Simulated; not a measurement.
# Pr4Ir8, PBE: a self-consistent calculation at fixed positions

Program: an electronic-structure code (development build), plane waves with its own PAW datasets. The cell is strained, with displaced atoms. It was generated, and needn't be a real material.

## Input

Lengths are in Å, energies in eV and positions fractional. Keys for the starting density, mixing and convergence are left out.

```yaml
crystal:
  lattice:
    - [-3.965105, -0.00883, 3.902341]
    - [3.826027, -0.152463, 3.763263]
    - [-0.143633, 7.703394, -0.161293]
  atoms:
    - { symbol: Pr, position: [0.004164, 0.002164, 0.003272] }
    - { symbol: Pr, position: [0.51017, 0.513958, 0.501217] }
    - { symbol: Pr, position: [0.999668, 0.498136, 0.2564] }
    - { symbol: Pr, position: [0.498659, 0.001271, 0.75597] }
    - { symbol: Ir, position: [0.011306, 0.25743, 0.620899] }
    - { symbol: Ir, position: [0.49427, 0.75577, 0.11611] }
    - { symbol: Ir, position: [0.249532, 0.495846, 0.874245] }
    - { symbol: Ir, position: [0.748033, 0.993885, 0.3728] }
    - { symbol: Ir, position: [0.249633, 0.011062, 0.371885] }
    - { symbol: Ir, position: [0.747561, 0.499012, 0.871719] }
    - { symbol: Ir, position: [0.002276, 0.746399, 0.623316] }
    - { symbol: Ir, position: [0.506871, 0.249811, 0.129434] }
kpoints:
  mp_grid: { grid: [3, 4, 3], shift: [0.0, 0.0, 0.5] }
magnetization:
  spin_polarized: false
scf:
  occupations: { method: fermi_dirac }
  lower_state_search: "off"
hamiltonian:
  pseudopotentials: { kind: paw }
  xc: pbe
basis:
  ecutwfc: 420
```

## Result

- Free energy: -123228.0004 eV per cell, -10269.0000 eV per atom (its zero depends on the PAW datasets)
- Energy extrapolated to zero smearing: -123227.2792 eV per cell
- Valence electrons: 188
- k-points at the start of the run: 19
- Spin: not polarised

Electrons near each atom are the smooth valence density's integral over a sphere (radii in Å: Pr 1.40, Ir 1.40). The spheres may overlap, only waves up to 11 Å⁻¹ are summed, and the values aren't ionic charges.

| Atom | Electrons |
|---|---|
| Pr 1 | 10.50 |
| Pr 2 | 10.51 |
| Pr 3 | 10.51 |
| Pr 4 | 10.51 |
| Ir 5 | 16.06 |
| Ir 6 | 16.06 |
| Ir 7 | 16.02 |
| Ir 8 | 15.99 |
| Ir 9 | 16.00 |
| Ir 10 | 15.99 |
| Ir 11 | 15.99 |
| Ir 12 | 16.01 |

Long-wave Fourier components of the smooth valence density, as the integral over the cell of the density times exp(-iG·r), in electrons:

| h k l | d, Å | Re | Im |
|---|---|---|---|
| 0 0 1 | 7.694 | -0.06 | -0.31 |
| 1 0 0 | 5.562 | -0.32 | -0.81 |
| 0 1 0 | 5.359 | -0.46 | -0.37 |
| 0 1 -1 | 4.519 | -17.0 | 22.0 |
| 1 0 -1 | 4.516 | -22.3 | -19.5 |
| 1 0 1 | 4.500 | -20.7 | 19.2 |
| 0 1 1 | 4.286 | -18.8 | -21.7 |
| 1 -1 0 | 3.892 | 0.01 | 0.04 |
| 0 0 2 | 3.847 | 0.17 | 0.84 |
| 1 1 0 | 3.828 | -2.64 | -1.48 |
| 1 -1 1 | 3.527 | -1.67 | 0.52 |
| 1 1 -1 | 3.488 | 1.83 | 0.74 |
| 1 -1 -1 | 3.420 | -1.06 | 0.15 |
| 1 1 1 | 3.370 | 2.76 | -0.29 |

This state isn't known to be the ground state. Spin polarisation was switched off, and a magnetic state may lie much lower.
